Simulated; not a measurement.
# H4S2, PBE: a self-consistent calculation at fixed positions

Program: an electronic-structure code (development build), plane waves with its own PAW datasets. The cell is strained, with displaced atoms. It was generated, and needn't be a real material.

## Input

Lengths are in Å, energies in eV and positions fractional. Keys for the starting density, mixing and convergence are left out.

```yaml
crystal:
  lattice:
    - [-2.927828, 6.016878, 3.007599]
    - [2.733763, -0.035493, 2.88452]
    - [2.771675, 2.967065, -0.073405]
  atoms:
    - { symbol: H, position: [0.131847, 0.442779, 0.261903] }
    - { symbol: H, position: [0.643633, 0.895024, 0.276412] }
    - { symbol: H, position: [0.351249, 0.155673, 0.820977] }
    - { symbol: H, position: [0.869815, 0.666109, 0.76703] }
    - { symbol: S, position: [0.964144, 0.993322, 0.031224] }
    - { symbol: S, position: [0.504834, 0.505719, 0.98146] }
kpoints:
  mp_grid: { grid: [3, 5, 5], shift: [0.0, 0.0, 0.0] }
magnetization:
  spin_polarized: false
scf:
  occupations: { method: fermi_dirac }
  lower_state_search: "off"
hamiltonian:
  pseudopotentials: { kind: paw }
  xc: pbe
basis:
  ecutwfc: 420
```

## Result

- Free energy: -1859.0431 eV per cell, -309.8405 eV per atom (its zero depends on the PAW datasets)
- Energy extrapolated to zero smearing: -1859.0208 eV per cell
- Valence electrons: 16
- k-points at the start of the run: 38
- Spin: not polarised

Electrons near each atom are the smooth valence density's integral over a sphere (radii in Å: H 0.66, S 1.32). The spheres may overlap, only waves up to 11 Å⁻¹ are summed, and the values aren't ionic charges.

| Atom | Electrons |
|---|---|
| H 1 | 0.38 |
| H 2 | 0.39 |
| H 3 | 0.39 |
| H 4 | 0.39 |
| S 5 | 4.81 |
| S 6 | 4.80 |

Long-wave Fourier components of the smooth valence density, as the integral over the cell of the density times exp(-iG·r), in electrons:

| h k l | d, Å | Re | Im |
|---|---|---|---|
| 1 0 0 | 6.872 | -0.01 | 1.26 |
| 1 0 1 | 3.584 | -0.04 | -0.37 |
| 0 1 0 | 3.509 | -0.07 | 0.45 |
| 2 0 0 | 3.436 | 5.45 | 1.18 |
| 0 0 1 | 3.398 | 6.11 | -0.28 |
| 0 1 1 | 3.350 | 0.12 | -0.82 |
| 1 -1 0 | 3.336 | 5.96 | 0.56 |
| 1 1 1 | 3.282 | 5.83 | 0.38 |
| 2 0 1 | 2.996 | 2.89 | 1.27 |
| 1 1 0 | 2.950 | 2.81 | 1.09 |
| 1 -1 -1 | 2.799 | 2.53 | -0.32 |
| 1 0 -1 | 2.694 | -0.22 | 0.91 |
| 2 1 1 | 2.683 | -0.08 | 0.56 |
| 2 -1 0 | 2.665 | -0.33 | 0.90 |

This state isn't known to be the ground state.
